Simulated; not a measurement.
# S8Zn2In4, a composed functional: a self-consistent calculation at fixed positions

Program: an electronic-structure code (development build), plane waves with its own PAW datasets. The cell is strained, with displaced atoms. It was generated, and needn't be a real material.

## Input

Lengths are in Å, energies in eV and positions fractional. Keys for the starting density, mixing and convergence are left out.

```yaml
crystal:
  lattice:
    - [3.915768, 0.031925, -0.005607]
    - [-1.930236, 3.449356, -0.028645]
    - [-1.984478, 0.907212, 24.878011]
  atoms:
    - { symbol: S, position: [0.066112, 0.952235, 0.246975] }
    - { symbol: S, position: [0.746465, 0.307887, 0.134818] }
    - { symbol: Zn, position: [0.499908, 0.500943, 0.533373] }
    - { symbol: S, position: [0.926094, 0.063486, 0.737401] }
    - { symbol: S, position: [0.583317, 0.480329, 0.63187] }
    - { symbol: S, position: [0.596166, 0.346953, 0.873909] }
    - { symbol: In, position: [0.070948, 0.88312, 0.336266] }
    - { symbol: In, position: [0.177677, 0.709638, 0.673353] }
    - { symbol: S, position: [0.208525, 0.811729, 0.48065] }
    - { symbol: In, position: [0.942561, 0.084708, 0.850065] }
    - { symbol: In, position: [0.365033, 0.597384, 0.187449] }
    - { symbol: S, position: [0.488618, 0.526158, 0.383165] }
    - { symbol: S, position: [0.080953, 0.106307, 0.989306] }
    - { symbol: Zn, position: [0.693503, 0.375769, 0.030877] }
kpoints:
  mp_grid: { grid: [5, 5, 1], shift: [0.5, 0.5, 0.5] }
magnetization:
  spin_polarized: false
scf:
  occupations: { method: cold, width: 0.0685 }
  lower_state_search: "off"
hamiltonian:
  pseudopotentials: { kind: paw }
  xc: { exchange: b88, correlation: vwn5 }
basis:
  ecutwfc: 420
```

## Result

- Free energy: -36802.1670 eV per cell, -2628.7262 eV per atom (its zero depends on the PAW datasets)
- Energy extrapolated to zero smearing: -36802.1661 eV per cell
- Valence electrons: 124
- k-points at the start of the run: 13
- Spin: not polarised

Electrons near each atom are the smooth valence density's integral over a sphere (radii in Å: S 1.32, Zn 1.40, In 1.40). The spheres may overlap, only waves up to 11 Å⁻¹ are summed, and the values aren't ionic charges.

| Atom | Electrons |
|---|---|
| S 1 | 5.52 |
| S 2 | 5.36 |
| Zn 3 | 11.02 |
| S 4 | 5.28 |
| S 5 | 5.56 |
| S 6 | 5.61 |
| In 7 | 11.66 |
| In 8 | 11.53 |
| S 9 | 5.17 |
| In 10 | 11.68 |
| In 11 | 11.39 |
| S 12 | 5.30 |
| S 13 | 5.28 |
| Zn 14 | 11.06 |

Long-wave Fourier components of the smooth valence density, as its integral over the cell times exp(-iG·r), in electrons:

| h k l | d, Å | Re | Im |
|---|---|---|---|
| 0 0 1 | 24.883 | -0.72 | -1.07 |
| 0 0 2 | 12.441 | -4.79 | -4.28 |
| 0 0 3 | 8.294 | 2.05 | 5.21 |
| 0 0 4 | 6.221 | -4.31 | -1.07 |
| 0 0 5 | 4.976 | -0.60 | -6.16 |
| 0 0 6 | 4.147 | 40.1 | -31.8 |
| 0 0 7 | 3.555 | 2.07 | -3.75 |
| 0 1 0 | 3.464 | -10.4 | 3.06 |
| 0 1 1 | 3.444 | 13.0 | -19.1 |
| 1 0 0 | 3.427 | 2.07 | -4.03 |
| 1 0 -1 | 3.422 | 13.2 | 11.7 |
| 0 1 -1 | 3.418 | -1.76 | -26.0 |
| 1 -1 -1 | 3.381 | -1.46 | 5.20 |
| 1 -1 0 | 3.374 | 14.2 | -9.47 |

This state isn't known to be the ground state.
